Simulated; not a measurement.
# Be2C4, r2SCAN: a self-consistent calculation at fixed positions

Program: an electronic-structure code (development build), plane waves with its own PAW datasets. The cell is a known structure type with other elements put in, at an estimated volume. It was generated, and needn't be a real material.

## Input

Lengths are in Å, energies in eV and positions fractional. Keys for the starting density, mixing and convergence are left out.

```yaml
crystal:
  lattice:
    - [0.0, 2.793309, 2.793309]
    - [2.793309, 0.0, 2.793309]
    - [2.793309, 2.793309, 0.0]
  atoms:
    - { symbol: Be, position: [0.0, 0.0, 0.0] }
    - { symbol: Be, position: [0.25, 0.25, 0.25] }
    - { symbol: C, position: [0.625, 0.625, 0.625] }
    - { symbol: C, position: [0.125, 0.625, 0.625] }
    - { symbol: C, position: [0.625, 0.625, 0.125] }
    - { symbol: C, position: [0.625, 0.125, 0.625] }
kpoints:
  mp_grid: { grid: [6, 6, 6], shift: [0.0, 0.0, 0.0] }
magnetization:
  spin_polarized: false
scf:
  occupations: { method: fermi_dirac }
  lower_state_search: "off"
hamiltonian:
  pseudopotentials: { kind: paw }
  xc: r2scan
basis:
  ecutwfc: 500
```

## Result

- Free energy: -1176.1536 eV per cell, -196.0256 eV per atom (its zero depends on the PAW datasets)
- Energy extrapolated to zero smearing: -1176.1064 eV per cell
- Valence electrons: 20
- k-points at the start of the run: 16
- Spin: not polarised

Electrons near each atom are the smooth valence density's integral over a sphere (radii in Å: Be 1.31, C 1.06). The spheres may overlap, only waves up to 11 Å⁻¹ are summed, and the values aren't ionic charges.

| Atom | Electrons |
|---|---|
| Be 1 | 1.90 |
| Be 2 | 1.90 |
| C 3 | 3.67 |
| C 4 | 3.67 |
| C 5 | 3.67 |
| C 6 | 3.67 |

Long-wave Fourier components of the smooth valence density, as its integral over the cell times exp(-iG·r), in electrons:

| h k l | d, Å | Re | Im |
|---|---|---|---|
| 0 0 1 | 3.225 | -2.86 | 2.86 |
| 0 1 0 | 3.225 | -2.86 | 2.86 |
| 1 0 0 | 3.225 | -2.86 | 2.86 |
| 1 1 1 | 3.225 | -2.86 | -2.86 |
| 0 1 -1 | 1.975 | -0.21 | 0.00 |
| 1 0 -1 | 1.975 | -0.21 | 0.00 |
| 1 1 2 | 1.975 | -0.21 | 0.00 |
| 1 2 1 | 1.975 | -0.21 | 0.00 |
| 1 -1 0 | 1.975 | -0.21 | 0.00 |
| 2 1 1 | 1.975 | -0.21 | 0.00 |
| 0 1 2 | 1.684 | 0.91 | 0.91 |
| 0 2 1 | 1.684 | 0.91 | 0.91 |
| 1 0 2 | 1.684 | 0.91 | 0.91 |
| 1 1 -1 | 1.684 | 0.91 | -0.91 |

This state isn't known to be the ground state.
